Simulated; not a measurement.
# Na4C2O6, r2SCAN: a self-consistent calculation at fixed positions

Program: an electronic-structure code (development build), plane waves with its own PAW datasets. The cell is disordered. It was generated, and needn't be a real material.

## Input

Lengths are in Å, energies in eV and positions fractional. Keys for the starting density, mixing and convergence are left out.

```yaml
crystal:
  lattice:
    - [4.66708, -0.457852, 0.714162]
    - [-0.573884, 6.505761, -0.922558]
    - [-0.040035, -0.116805, 5.025252]
  atoms:
    - { symbol: Na, position: [0.184143, 0.73914, 0.228165] }
    - { symbol: Na, position: [0.516727, 0.178426, 0.792484] }
    - { symbol: Na, position: [0.173196, 0.331666, 0.433435] }
    - { symbol: Na, position: [0.932562, 0.888926, 0.794944] }
    - { symbol: C, position: [0.821088, 0.437874, 0.081671] }
    - { symbol: C, position: [0.695201, 0.414182, 0.447639] }
    - { symbol: O, position: [0.65936, 0.665471, 0.104313] }
    - { symbol: O, position: [0.467309, 0.080169, 0.236808] }
    - { symbol: O, position: [0.661131, 0.681423, 0.451711] }
    - { symbol: O, position: [0.818707, 0.016937, 0.411323] }
    - { symbol: O, position: [0.82648, 0.172314, 0.12973] }
    - { symbol: O, position: [0.335557, 0.678029, 0.663054] }
kpoints:
  mp_grid: { grid: [4, 3, 4], shift: [0.0, 0.0, 0.0] }
magnetization:
  spin_polarized: false
scf:
  occupations: { method: fermi_dirac, width: 0.0148 }
  lower_state_search: "off"
hamiltonian:
  pseudopotentials: { kind: paw }
  xc: r2scan
basis:
  ecutwfc: 500
```

## Result

- Free energy: -9846.9116 eV per cell, -820.5760 eV per atom (its zero depends on the PAW datasets)
- Energy extrapolated to zero smearing: -9846.9106 eV per cell
- Valence electrons: 80
- k-points at the start of the run: 26
- Spin: not polarised

Electrons near each atom are the smooth valence density's integral over a sphere (radii in Å: Na 1.40, C 1.06, O 0.95). The spheres may overlap, only waves up to 11 Å⁻¹ are summed, and the values aren't ionic charges.

| Atom | Electrons |
|---|---|
| Na 1 | 8.37 |
| Na 2 | 8.37 |
| Na 3 | 8.45 |
| Na 4 | 8.32 |
| C 5 | 3.37 |
| C 6 | 3.30 |
| O 7 | 5.43 |
| O 8 | 5.41 |
| O 9 | 5.38 |
| O 10 | 5.40 |
| O 11 | 5.43 |
| O 12 | 5.40 |

Long-wave Fourier components of the smooth valence density, as its integral over the cell times exp(-iG·r), in electrons:

| h k l | d, Å | Re | Im |
|---|---|---|---|
| 0 1 0 | 6.399 | 4.56 | 2.56 |
| 0 0 1 | 4.927 | -6.22 | -10.9 |
| 1 0 0 | 4.614 | -2.60 | 8.52 |
| 0 1 -1 | 4.191 | 4.79 | -2.86 |
| 1 -1 0 | 4.117 | -0.54 | 1.52 |
| 0 1 1 | 3.668 | 4.03 | 4.77 |
| 1 0 1 | 3.582 | 0.92 | 3.39 |
| 1 -1 1 | 3.507 | -2.48 | -3.76 |
| 1 1 0 | 3.455 | 4.37 | 9.38 |
| 0 2 0 | 3.200 | -14.0 | -9.18 |
| 1 0 -1 | 3.188 | -0.49 | 8.75 |
| 1 -1 -1 | 2.897 | -11.3 | -16.5 |
| 1 -2 0 | 2.888 | -1.12 | -9.37 |
| 0 2 -1 | 2.869 | 4.56 | -6.38 |

This state isn't known to be the ground state.
